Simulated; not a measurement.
# Ru2LiO6Ag3, PBE: a self-consistent calculation at fixed positions

Program: an electronic-structure code (development build), plane waves with its own PAW datasets. The cell matches entry 7700109 of the Crystallography Open Database, at 1.012 times its volume per atom.

## Input

Lengths are in Å, energies in eV and positions fractional. Keys for the starting density, mixing and convergence are left out.

```yaml
crystal:
  lattice:
    - [2.62351, 4.536058, 0.0]
    - [2.62351, -4.536058, 0.0]
    - [1.775025, 0.0, -6.308101]
  atoms:
    - { symbol: Ru, position: [0.3337, 0.6663, 0.0] }
    - { symbol: Ru, position: [0.6663, 0.3337, 0.0] }
    - { symbol: Li, position: [0.0, 0.0, 0.0] }
    - { symbol: O, position: [0.39, 0.39, 0.848] }
    - { symbol: O, position: [0.61, 0.61, 0.152] }
    - { symbol: O, position: [0.7214, 0.0746, 0.836] }
    - { symbol: O, position: [0.9254, 0.2786, 0.164] }
    - { symbol: O, position: [0.2786, 0.9254, 0.164] }
    - { symbol: O, position: [0.0746, 0.7214, 0.836] }
    - { symbol: Ag, position: [0.8234, 0.1766, 0.5] }
    - { symbol: Ag, position: [0.1766, 0.8234, 0.5] }
    - { symbol: Ag, position: [0.5, 0.5, 0.5] }
kpoints:
  mp_grid: { grid: [4, 4, 3], shift: [0.0, 0.0, 0.0] }
magnetization:
  spin_polarized: false
scf:
  occupations: { method: fermi_dirac }
  lower_state_search: "off"
hamiltonian:
  pseudopotentials: { kind: paw }
  xc: pbe
basis:
  ecutwfc: 420
```

## Result

- Free energy: -38132.4811 eV per cell, -3177.7068 eV per atom (its zero depends on the PAW datasets)
- Energy extrapolated to zero smearing: -38132.2970 eV per cell
- Valence electrons: 128
- k-points at the start of the run: 17
- Spin: not polarised

Electrons near each atom are the smooth valence density's integral over a sphere (radii in Å: Ru 1.40, Li 1.40, O 0.95, Ag 1.40). The spheres may overlap, only waves up to 11 Å⁻¹ are summed, and the values aren't ionic charges.

| Atom | Electrons |
|---|---|
| Ru 1 | 15.73 |
| Ru 2 | 15.73 |
| Li 3 | 3.58 |
| O 4 | 5.69 |
| O 5 | 5.69 |
| O 6 | 5.67 |
| O 7 | 5.67 |
| O 8 | 5.67 |
| O 9 | 5.67 |
| Ag 10 | 18.07 |
| Ag 11 | 18.07 |
| Ag 12 | 17.99 |

Long-wave Fourier components of the smooth valence density, as the integral over the cell of the density times exp(-iG·r), in electrons:

| h k l | d, Å | Re | Im |
|---|---|---|---|
| 0 0 1 | 6.308 | -2.73 | 0.00 |
| 1 -1 0 | 4.536 | -15.4 | 0.00 |
| 0 1 0 | 4.413 | -12.3 | 0.00 |
| 1 0 0 | 4.413 | -12.3 | 0.00 |
| 1 0 1 | 4.100 | -8.08 | 0.00 |
| 0 1 1 | 4.100 | -8.08 | 0.00 |
| 1 -1 1 | 3.683 | -6.32 | 0.00 |
| 1 -1 -1 | 3.683 | -6.32 | 0.00 |
| 0 1 -1 | 3.271 | -8.08 | 0.00 |
| 1 0 -1 | 3.271 | -8.08 | 0.00 |
| 0 0 2 | 3.154 | 49.3 | 0.00 |
| 1 0 2 | 2.913 | -8.35 | 0.00 |
| 0 1 2 | 2.913 | -8.35 | 0.00 |
| 1 1 1 | 2.600 | -31.6 | 0.00 |

This state isn't known to be the ground state.
